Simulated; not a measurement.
# Al6Ni4La2, PBE: a self-consistent calculation at fixed positions

Program: an electronic-structure code (development build), plane waves with its own PAW datasets. The cell is strained, with displaced atoms. It was generated, and needn't be a real material.

## Input

Lengths are in Å, energies in eV and positions fractional. Keys for the starting density, mixing and convergence are left out.

```yaml
crystal:
  lattice:
    - [5.146897, 4.006186, -0.000372]
    - [5.125827, -3.978826, -0.0063]
    - [0.003369, -0.003888, -5.185298]
  atoms:
    - { symbol: Al, position: [0.476841, 0.897307, 0.757535] }
    - { symbol: Al, position: [0.519052, 0.076634, 0.24678] }
    - { symbol: Al, position: [0.924314, 0.484242, 0.261864] }
    - { symbol: Al, position: [0.086927, 0.524837, 0.762048] }
    - { symbol: Ni, position: [0.194625, 0.187088, 0.999711] }
    - { symbol: Ni, position: [0.799486, 0.810078, 0.488788] }
    - { symbol: Ni, position: [0.796715, 0.811412, 0.003077] }
    - { symbol: Ni, position: [0.199447, 0.196427, 0.486177] }
    - { symbol: Al, position: [0.067021, 0.940043, 0.755913] }
    - { symbol: Al, position: [0.942253, 0.063432, 0.261547] }
    - { symbol: La, position: [0.642781, 0.341704, 0.75593] }
    - { symbol: La, position: [0.352497, 0.6511, 0.241122] }
kpoints:
  mp_grid: { grid: [3, 3, 4], shift: [0.0, 0.0, 0.0] }
magnetization:
  spin_polarized: false
scf:
  occupations: { method: fermi_dirac }
  lower_state_search: "off"
hamiltonian:
  pseudopotentials: { kind: paw }
  xc: pbe
basis:
  ecutwfc: 420
```

## Result

- Free energy: -39091.3295 eV per cell, -3257.6108 eV per atom (its zero depends on the PAW datasets)
- Energy extrapolated to zero smearing: -39091.2203 eV per cell
- Valence electrons: 112
- k-points at the start of the run: 19
- Spin: not polarised

Electrons near each atom are the smooth valence density's integral over a sphere (radii in Å: Al 1.40, Ni 1.38, La 1.40). The spheres may overlap, only waves up to 11 Å⁻¹ are summed, and the values aren't ionic charges.

| Atom | Electrons |
|---|---|
| Al 1 | 2.28 |
| Al 2 | 2.32 |
| Al 3 | 2.26 |
| Al 4 | 2.21 |
| Ni 5 | 17.89 |
| Ni 6 | 17.86 |
| Ni 7 | 17.86 |
| Ni 8 | 17.86 |
| Al 9 | 2.40 |
| Al 10 | 2.41 |
| La 11 | 8.21 |
| La 12 | 8.24 |

Long-wave Fourier components of the smooth valence density, as its integral over the cell times exp(-iG·r), in electrons:

| h k l | d, Å | Re | Im |
|---|---|---|---|
| 1 0 0 | 6.321 | 14.1 | -0.14 |
| 0 1 0 | 6.288 | 18.3 | -0.02 |
| 0 0 1 | 5.185 | 0.87 | -2.85 |
| 1 1 0 | 5.136 | -37.3 | -0.02 |
| 1 0 -1 | 4.010 | 6.62 | 0.98 |
| 1 0 1 | 4.008 | -7.14 | -1.07 |
| 0 1 1 | 4.005 | 8.04 | -0.35 |
| 0 1 -1 | 3.997 | -6.61 | 1.24 |
| 1 -1 0 | 3.993 | 54.6 | 1.60 |
| 1 1 1 | 3.651 | 0.66 | 1.17 |
| 1 1 -1 | 3.647 | 1.57 | -3.27 |
| 1 -1 -1 | 3.166 | -8.27 | 2.53 |
| 1 -1 1 | 3.161 | 7.95 | -2.43 |
| 2 0 0 | 3.160 | -44.4 | -1.52 |

This state isn't known to be the ground state.
